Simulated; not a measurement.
# Hf2Si2Li2, PBEsol with spin-orbit coupling: a self-consistent calculation at fixed positions

Program: an electronic-structure code (development build), plane waves with its own PAW datasets. The cell is a known structure type with other elements put in, then strained and with its atoms displaced. It was generated, and needn't be a real material.

## Input

Lengths are in Å, energies in eV and positions fractional. Keys for the starting density, mixing and convergence are left out.

```yaml
crystal:
  lattice:
    - [3.265513, -0.002075, -0.003731]
    - [-0.002075, 3.258351, -0.001653]
    - [-0.009892, -0.004381, 8.620047]
  atoms:
    - { symbol: Hf, position: [0.01458, 0.479593, 0.220422] }
    - { symbol: Hf, position: [0.496293, 0.997037, 0.780592] }
    - { symbol: Si, position: [0.995187, 0.998216, 0.996652] }
    - { symbol: Si, position: [0.509093, 0.495907, 6.3e-05] }
    - { symbol: Li, position: [0.018297, 0.515249, 0.639185] }
    - { symbol: Li, position: [0.501211, 0.998773, 0.354657] }
kpoints:
  mp_grid: { grid: [6, 6, 2], shift: [0.5, 0.0, 0.5] }
magnetization:
  noncollinear: true
  spin_orbit: true
scf:
  occupations: { method: fermi_dirac }
hamiltonian:
  pseudopotentials: { kind: paw_fr }
  xc: pbesol
basis:
  ecutwfc: 420
```

## Result

- Free energy: -32878.0119 eV per cell, -5479.6687 eV per atom (its zero depends on the PAW datasets)
- Energy extrapolated to zero smearing: -32877.9347 eV per cell
- Valence electrons: 66
- k-points at the start of the run: 36
- Spin: spinor wavefunctions, with every site's spin moment under 0.01 μB

Electrons near each atom are the smooth valence density's integral over a sphere (radii in Å: Hf 1.40, Si 1.40, Li 1.40). The spheres may overlap, only waves up to 11 Å⁻¹ are summed, and the values aren't ionic charges.

| Atom | Electrons |
|---|---|
| Hf 1 | 24.47 |
| Hf 2 | 24.51 |
| Si 3 | 4.50 |
| Si 4 | 4.50 |
| Li 5 | 3.02 |
| Li 6 | 3.07 |

Long-wave Fourier components of the smooth valence density, as its integral over the cell times exp(-iG·r), in electrons:

| h k l | d, Å | Re | Im |
|---|---|---|---|
| 0 0 1 | 8.620 | 12.7 | -0.02 |
| 0 0 2 | 4.310 | -35.6 | 0.31 |
| 1 0 0 | 3.265 | -0.09 | -2.16 |
| 0 1 0 | 3.258 | 0.17 | -1.83 |
| 1 0 -1 | 3.056 | 0.83 | 31.4 |
| 1 0 1 | 3.051 | -1.18 | -31.7 |
| 0 1 -1 | 3.049 | 2.84 | -32.0 |
| 0 1 1 | 3.047 | -2.46 | 31.0 |
| 0 0 3 | 2.873 | -13.4 | 0.43 |
| 1 0 -2 | 2.606 | 0.71 | 16.8 |
| 0 1 -2 | 2.600 | 0.55 | -13.5 |
| 1 0 2 | 2.600 | -0.48 | -13.2 |
| 0 1 2 | 2.598 | -0.89 | 16.6 |
| 1 -1 0 | 2.308 | -30.2 | 3.04 |

This state isn't known to be the ground state.
